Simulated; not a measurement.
# I6B2, PBE: a self-consistent calculation at fixed positions

Program: an electronic-structure code (development build), plane waves with its own PAW datasets. The cell matches entry 4331445 of the Crystallography Open Database, at 1.009 times its volume per atom.

## Input

Lengths are in Å, energies in eV and positions fractional. Keys for the starting density, mixing and convergence are left out.

```yaml
crystal:
  lattice:
    - [7.020164, 0.0, 0.0]
    - [-3.510082, 6.079642, 0.0]
    - [0.0, 0.0, 7.481489]
  atoms:
    - { symbol: I, position: [0.03, 0.37, 0.25] }
    - { symbol: I, position: [0.66, 0.03, 0.75] }
    - { symbol: I, position: [0.63, 0.66, 0.25] }
    - { symbol: I, position: [0.97, 0.63, 0.75] }
    - { symbol: I, position: [0.34, 0.97, 0.25] }
    - { symbol: I, position: [0.37, 0.34, 0.75] }
    - { symbol: B, position: [0.3333, 0.6667, 0.25] }
    - { symbol: B, position: [0.6666, 0.3333, 0.75] }
kpoints:
  mp_grid: { grid: [3, 3, 3], shift: [0.0, 0.0, 0.0] }
magnetization:
  spin_polarized: false
scf:
  occupations: { method: fermi_dirac }
  lower_state_search: "off"
hamiltonian:
  pseudopotentials: { kind: paw }
  xc: pbe
basis:
  ecutwfc: 420
```

## Result

- Free energy: -45389.5800 eV per cell, -5673.6975 eV per atom (its zero depends on the PAW datasets)
- Energy extrapolated to zero smearing: -45389.5800 eV per cell
- Valence electrons: 108
- k-points at the start of the run: 10
- Spin: not polarised

Electrons near each atom are the smooth valence density's integral over a sphere (radii in Å: I 1.40, B 1.15). The spheres may overlap, only waves up to 11 Å⁻¹ are summed, and the values aren't ionic charges.

| Atom | Electrons |
|---|---|
| I 1 | 15.17 |
| I 2 | 15.16 |
| I 3 | 15.16 |
| I 4 | 15.16 |
| I 5 | 15.16 |
| I 6 | 15.16 |
| B 7 | 2.88 |
| B 8 | 2.88 |

Long-wave Fourier components of the smooth valence density, as its integral over the cell times exp(-iG·r), in electrons:

| h k l | d, Å | Re | Im |
|---|---|---|---|
| 0 1 0 | 6.080 | -9.34 | 0.00 |
| 1 0 0 | 6.080 | -9.34 | 0.00 |
| 1 -1 0 | 6.080 | -9.35 | 0.00 |
| 0 1 1 | 4.718 | 11.7 | 0.00 |
| 0 1 -1 | 4.718 | -11.7 | 0.00 |
| 1 0 1 | 4.718 | -11.7 | 0.00 |
| 1 0 -1 | 4.718 | 11.7 | 0.00 |
| 1 -1 1 | 4.718 | 11.7 | 0.00 |
| 1 -1 -1 | 4.718 | -11.7 | 0.00 |
| 0 0 2 | 3.741 | -74.6 | 0.00 |
| 1 1 0 | 3.510 | -29.4 | 0.00 |
| 1 -2 0 | 3.510 | -29.4 | 0.00 |
| 2 -1 0 | 3.510 | -29.4 | 0.00 |
| 0 1 2 | 3.186 | 6.50 | 0.00 |

This state isn't known to be the ground state.
